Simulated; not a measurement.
# FeCl4Zn2, RPBE with spin-orbit coupling: a self-consistent calculation at fixed positions

Program: an electronic-structure code (development build), plane waves with its own PAW datasets. The cell is a known structure type with other elements put in, at an estimated volume. It was generated, and needn't be a real material.

## Input

Lengths are in Å, energies in eV and positions fractional. Keys for the starting density, mixing and convergence are left out.

```yaml
crystal:
  lattice:
    - [6.75411961, 0.0, 0.0]
    - [0.0, 6.75411961, 0.0]
    - [0.0, 0.0, 4.03757356]
  atoms:
    - { symbol: Fe, position: [0.0, 0.0, 0.0], spin: 4, spin_axis: [-0.12401, 0.50015, 0.85702] }
    - { symbol: Cl, position: [0.2278, 0.2278, 0.0] }
    - { symbol: Cl, position: [0.7722, 0.2278, 0.0] }
    - { symbol: Cl, position: [0.7722, 0.7722, 0.0] }
    - { symbol: Cl, position: [0.2278, 0.7722, 0.0] }
    - { symbol: Zn, position: [0.0, 0.5, 0.5] }
    - { symbol: Zn, position: [0.5, 0.0, 0.5] }
kpoints:
  mp_grid: { grid: [3, 3, 5], shift: [0.0, 0.0, 0.5] }
magnetization:
  noncollinear: true
  spin_orbit: true
scf:
  occupations: { method: cold, width: 0.0446 }
hamiltonian:
  pseudopotentials: { kind: paw_fr }
  xc: rpbe
basis:
  ecutwfc: 420
```

## Result

- Free energy: -15469.4984 eV per cell, -2209.9283 eV per atom (its zero depends on the PAW datasets)
- Energy extrapolated to zero smearing: -15469.5000 eV per cell
- Valence electrons: 68
- k-points at the start of the run: 23
- Spin: spinor wavefunctions
- Total spin moment of the cell: about (-0.4, 1.6, 0.0) μB

Electrons near each atom are the smooth valence density's integral over a sphere (radii in Å: Fe 1.40, Cl 1.28, Zn 1.40). The spheres may overlap, only waves up to 11 Å⁻¹ are summed, and the values aren't ionic charges. The spin moments are the program's own, under a smooth weight round each atom that overlaps its neighbours', so an atom can show some of a neighbour's spin and they needn't add up to the total.

| Atom | Electrons | Spin moment (x, y, z), μB |
|---|---|---|
| Fe 1 | 15.94 | -0.45, 1.91, -0.01 |
| Cl 2 | 6.24 | 0.00, 0.02, 0.00 |
| Cl 3 | 6.24 | 0.00, 0.02, 0.00 |
| Cl 4 | 6.24 | 0.00, 0.02, 0.00 |
| Cl 5 | 6.24 | 0.00, 0.02, 0.00 |
| Zn 6 | 10.67 | 0.03, -0.09, 0.02 |
| Zn 7 | 10.67 | 0.02, -0.10, -0.01 |

Long-wave Fourier components of the smooth valence density, as its integral over the cell times exp(-iG·r), in electrons:

| h k l | d, Å | Re | Im |
|---|---|---|---|
| 0 1 0 | 6.754 | 18.1 | 0.00 |
| 1 0 0 | 6.754 | 18.1 | 0.00 |
| 1 1 0 | 4.776 | -6.17 | 0.00 |
| 1 -1 0 | 4.776 | -6.17 | 0.00 |
| 0 0 1 | 4.038 | 13.0 | 0.00 |
| 0 1 1 | 3.466 | 14.5 | 0.00 |
| 0 1 -1 | 3.466 | 14.5 | 0.00 |
| 1 0 1 | 3.466 | 14.5 | 0.00 |
| 1 0 -1 | 3.466 | 14.5 | 0.00 |
| 0 2 0 | 3.377 | 14.2 | 0.00 |
| 2 0 0 | 3.377 | 14.2 | 0.00 |
| 1 1 1 | 3.083 | 28.8 | 0.00 |
| 1 1 -1 | 3.083 | 28.8 | 0.00 |
| 1 -1 1 | 3.083 | 28.8 | 0.00 |

This state isn't known to be the ground state.
